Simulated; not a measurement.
# ZrRb2C6, BLYP: a self-consistent calculation at fixed positions

Program: an electronic-structure code (development build), plane waves with its own PAW datasets. The cell is a known structure type with other elements put in, at an estimated volume. It was generated, and needn't be a real material.

## Input

Lengths are in Å, energies in eV and positions fractional. Keys for the starting density, mixing and convergence are left out.

```yaml
crystal:
  lattice:
    - [0.0, 4.324351, 4.324351]
    - [4.324351, 0.0, 4.324351]
    - [4.324351, 4.324351, 0.0]
  atoms:
    - { symbol: Zr, position: [0.0, 0.0, 0.0] }
    - { symbol: Rb, position: [0.25, 0.25, 0.25] }
    - { symbol: Rb, position: [0.75, 0.75, 0.75] }
    - { symbol: C, position: [0.765, 0.235, 0.235] }
    - { symbol: C, position: [0.235, 0.765, 0.235] }
    - { symbol: C, position: [0.235, 0.765, 0.765] }
    - { symbol: C, position: [0.765, 0.235, 0.765] }
    - { symbol: C, position: [0.235, 0.235, 0.765] }
    - { symbol: C, position: [0.765, 0.765, 0.235] }
kpoints:
  mp_grid: { grid: [4, 4, 4], shift: [0.0, 0.0, 0.0] }
magnetization:
  spin_polarized: false
scf:
  occupations: { method: gaussian, width: 0.2299 }
  lower_state_search: "off"
hamiltonian:
  pseudopotentials: { kind: paw }
  xc: blyp
basis:
  ecutwfc: 420
```

## Result

- Free energy: -12238.8658 eV per cell, -1359.8740 eV per atom (its zero depends on the PAW datasets)
- Energy extrapolated to zero smearing: -12238.7238 eV per cell
- Valence electrons: 54
- k-points at the start of the run: 8
- Spin: not polarised

Electrons near each atom are the smooth valence density's integral over a sphere (radii in Å: Zr 1.40, Rb 1.40, C 1.06). The spheres may overlap, only waves up to 11 Å⁻¹ are summed, and the values aren't ionic charges.

| Atom | Electrons |
|---|---|
| Zr 1 | 11.48 |
| Rb 2 | 7.54 |
| Rb 3 | 7.54 |
| C 4 | 3.27 |
| C 5 | 3.27 |
| C 6 | 3.27 |
| C 7 | 3.27 |
| C 8 | 3.27 |
| C 9 | 3.27 |

Long-wave Fourier components of the smooth valence density, as its integral over the cell times exp(-iG·r), in electrons:

| h k l | d, Å | Re | Im |
|---|---|---|---|
| 0 0 1 | 4.993 | 10.8 | 0.00 |
| 0 1 0 | 4.993 | 10.8 | 0.00 |
| 1 0 0 | 4.993 | 10.8 | 0.00 |
| 1 1 1 | 4.993 | 10.8 | 0.00 |
| 0 1 1 | 4.324 | 2.66 | 0.00 |
| 1 0 1 | 4.324 | 2.66 | 0.00 |
| 1 1 0 | 4.324 | 2.66 | 0.00 |
| 0 1 -1 | 3.058 | 10.4 | 0.00 |
| 1 0 -1 | 3.058 | 10.4 | 0.00 |
| 1 1 2 | 3.058 | 10.4 | 0.00 |
| 1 2 1 | 3.058 | 10.4 | 0.00 |
| 1 -1 0 | 3.058 | 10.4 | 0.00 |
| 2 1 1 | 3.058 | 10.4 | 0.00 |
| 0 1 2 | 2.608 | 4.69 | 0.00 |

This state isn't known to be the ground state.
